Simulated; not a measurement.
# Ca7F2Hf3, a composed functional: a self-consistent calculation at fixed positions

Program: an electronic-structure code (development build), plane waves with its own PAW datasets. The cell is a known structure type with other elements put in, at an estimated volume, with no exact symmetry. It was generated, and needn't be a real material.

## Input

Lengths are in Å, energies in eV and positions fractional. Keys for the starting density, mixing and convergence are left out.

```yaml
crystal:
  lattice:
    - [4.90068212, -0.01167459, -0.01827858]
    - [2.47983886, -12.32452644, -0.01873698]
    - [0.01820403, -0.00378306, -4.87351562]
  atoms:
    - { symbol: Ca, position: [0.01801, 0.995252, 0.015861] }
    - { symbol: F, position: [0.111512, 0.804271, 0.005939] }
    - { symbol: F, position: [0.90256, 0.19846, 0.990617] }
    - { symbol: Ca, position: [0.409099, 0.202484, 0.02749] }
    - { symbol: Ca, position: [0.597819, 0.806534, 0.993067] }
    - { symbol: Ca, position: [0.206428, 0.597065, 0.002321] }
    - { symbol: Ca, position: [0.81225, 0.39688, 0.986233] }
    - { symbol: Hf, position: [0.310435, 0.417378, 0.526947] }
    - { symbol: Hf, position: [0.707664, 0.591162, 0.500444] }
    - { symbol: Hf, position: [0.492129, 0.998379, 0.492462] }
    - { symbol: Ca, position: [0.10664, 0.801887, 0.509601] }
    - { symbol: Ca, position: [0.882121, 0.20441, 0.500759] }
kpoints:
  mp_grid: { grid: [4, 2, 4], shift: [0.0, 0.5, 0.5] }
magnetization:
  spin_polarized: false
scf:
  occupations: { method: fermi_dirac }
  lower_state_search: "off"
hamiltonian:
  pseudopotentials: { kind: paw }
  xc: { exchange: { b88: 0.6, rpw86: 0.4 }, correlation: pbe }
basis:
  ecutwfc: 420
```

## Result

- Free energy: -61728.4905 eV per cell, -5144.0409 eV per atom (its zero depends on the PAW datasets)
- Energy extrapolated to zero smearing: -61728.1707 eV per cell
- Valence electrons: 162
- k-points at the start of the run: 16
- Spin: not polarised

Electrons near each atom are the smooth valence density's integral over a sphere (radii in Å: Ca 1.40, F 0.96, Hf 1.40). The spheres may overlap, only waves up to 11 Å⁻¹ are summed, and the values aren't ionic charges.

| Atom | Electrons |
|---|---|
| Ca 1 | 8.58 |
| F 2 | 6.73 |
| F 3 | 6.73 |
| Ca 4 | 8.54 |
| Ca 5 | 8.56 |
| Ca 6 | 8.55 |
| Ca 7 | 8.56 |
| Hf 8 | 23.82 |
| Hf 9 | 23.80 |
| Hf 10 | 23.81 |
| Ca 11 | 8.55 |
| Ca 12 | 8.54 |

Long-wave Fourier components of the smooth valence density, as its integral over the cell times exp(-iG·r), in electrons:

| h k l | d, Å | Re | Im |
|---|---|---|---|
| 0 1 0 | 12.319 | -7.46 | 1.08 |
| 0 2 0 | 6.159 | 21.1 | 1.53 |
| 0 0 1 | 4.873 | -30.0 | 2.17 |
| 1 1 0 | 4.811 | -8.08 | -1.05 |
| 1 0 0 | 4.802 | -14.2 | -1.22 |
| 0 1 1 | 4.534 | 15.4 | -6.76 |
| 0 1 -1 | 4.529 | 13.6 | 4.15 |
| 1 2 0 | 4.217 | 1.73 | -4.95 |
| 1 -1 0 | 4.199 | 0.74 | -2.03 |
| 0 3 0 | 4.106 | 1.67 | 3.19 |
| 0 2 1 | 3.825 | -40.1 | 2.24 |
| 0 2 -1 | 3.819 | -31.8 | 1.23 |
| 1 3 0 | 3.483 | -47.5 | 3.09 |
| 1 -2 0 | 3.466 | -48.7 | -2.86 |

This state isn't known to be the ground state.
